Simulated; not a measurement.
# Pb4O2F2Cl2, a composed functional: a self-consistent calculation at fixed positions

Program: an electronic-structure code (development build), plane waves with its own PAW datasets. The cell is strained, with displaced atoms. It was generated, and needn't be a real material.

## Input

Lengths are in Å, energies in eV and positions fractional. Keys for the starting density, mixing and convergence are left out.

```yaml
crystal:
  lattice:
    - [-5.782549, -0.01752, -0.101716]
    - [-0.01752, -5.831958, -0.056827]
    - [0.120255, 2.978269, 6.362897]
  atoms:
    - { symbol: Pb, position: [0.77917, 0.895832, 0.292324] }
    - { symbol: Pb, position: [0.222225, 0.405667, 0.296889] }
    - { symbol: Pb, position: [0.782812, 0.601694, 0.701525] }
    - { symbol: Pb, position: [0.221546, 0.106102, 0.709618] }
    - { symbol: O, position: [0.007243, 0.243401, 0.497278] }
    - { symbol: O, position: [0.991697, 0.760667, 0.500198] }
    - { symbol: F, position: [0.493306, 0.249223, 0.492723] }
    - { symbol: F, position: [0.512239, 0.754408, 0.49982] }
    - { symbol: Cl, position: [0.777873, 0.229578, 0.991029] }
    - { symbol: Cl, position: [0.225289, 0.749204, 0.999295] }
kpoints:
  mp_grid: { grid: [2, 2, 2], shift: [0, 0, 0] }
magnetization:
  spin_polarized: false
scf:
  occupations: { method: fermi_dirac, width: 0.046 }
hamiltonian:
  pseudopotentials: { kind: paw }
  xc: { preset: r2scan0, exx: 0.309 }
basis:
  ecutwfc: 500
```

## Result

The hybrid ran on the mesh above. Its free energy and density were then corrected to a 3×4×3 mesh, by adding the change that an r2SCAN run showed between the two meshes.

- Free energy: -52597.8622 eV per cell, -5259.7862 eV per atom (its zero depends on the PAW datasets)
- Valence electrons: 96
- k-points at the start of the run: 8
- Spin: not polarised

Electrons near each atom are the smooth valence density's integral over a sphere (radii in Å: Pb 1.40, O 0.95, F 0.96, Cl 1.28). The spheres may overlap, only waves up to 11 Å⁻¹ are summed, and the values aren't ionic charges.

| Atom | Electrons |
|---|---|
| Pb 1 | 11.83 |
| Pb 2 | 11.77 |
| Pb 3 | 11.78 |
| Pb 4 | 11.81 |
| O 5 | 5.69 |
| O 6 | 5.70 |
| F 7 | 6.74 |
| F 8 | 6.75 |
| Cl 9 | 6.21 |
| Cl 10 | 6.21 |

Long-wave Fourier components of the smooth valence density, as its integral over the cell times exp(-iG·r), in electrons:

| h k l | d, Å | Re | Im |
|---|---|---|---|
| 0 0 1 | 6.331 | -25.5 | -0.03 |
| 1 0 0 | 5.780 | 8.34 | 0.19 |
| 0 1 -1 | 5.336 | -0.11 | -0.44 |
| 0 1 0 | 5.258 | 0.97 | 0.34 |
| 1 0 -1 | 4.345 | 1.54 | -0.98 |
| 1 0 1 | 4.196 | 1.50 | 0.05 |
| 1 1 -1 | 3.960 | -12.0 | 0.62 |
| 1 -1 0 | 3.908 | 13.9 | 0.83 |
| 1 -1 1 | 3.882 | 11.2 | 0.55 |
| 1 1 0 | 3.871 | -13.4 | 1.14 |
| 0 1 -2 | 3.451 | -0.47 | -0.24 |
| 0 1 1 | 3.388 | 0.99 | 0.09 |
| 0 0 2 | 3.165 | 1.66 | 1.18 |
| 1 1 -2 | 3.006 | 33.8 | -0.67 |

This state isn't known to be the ground state.
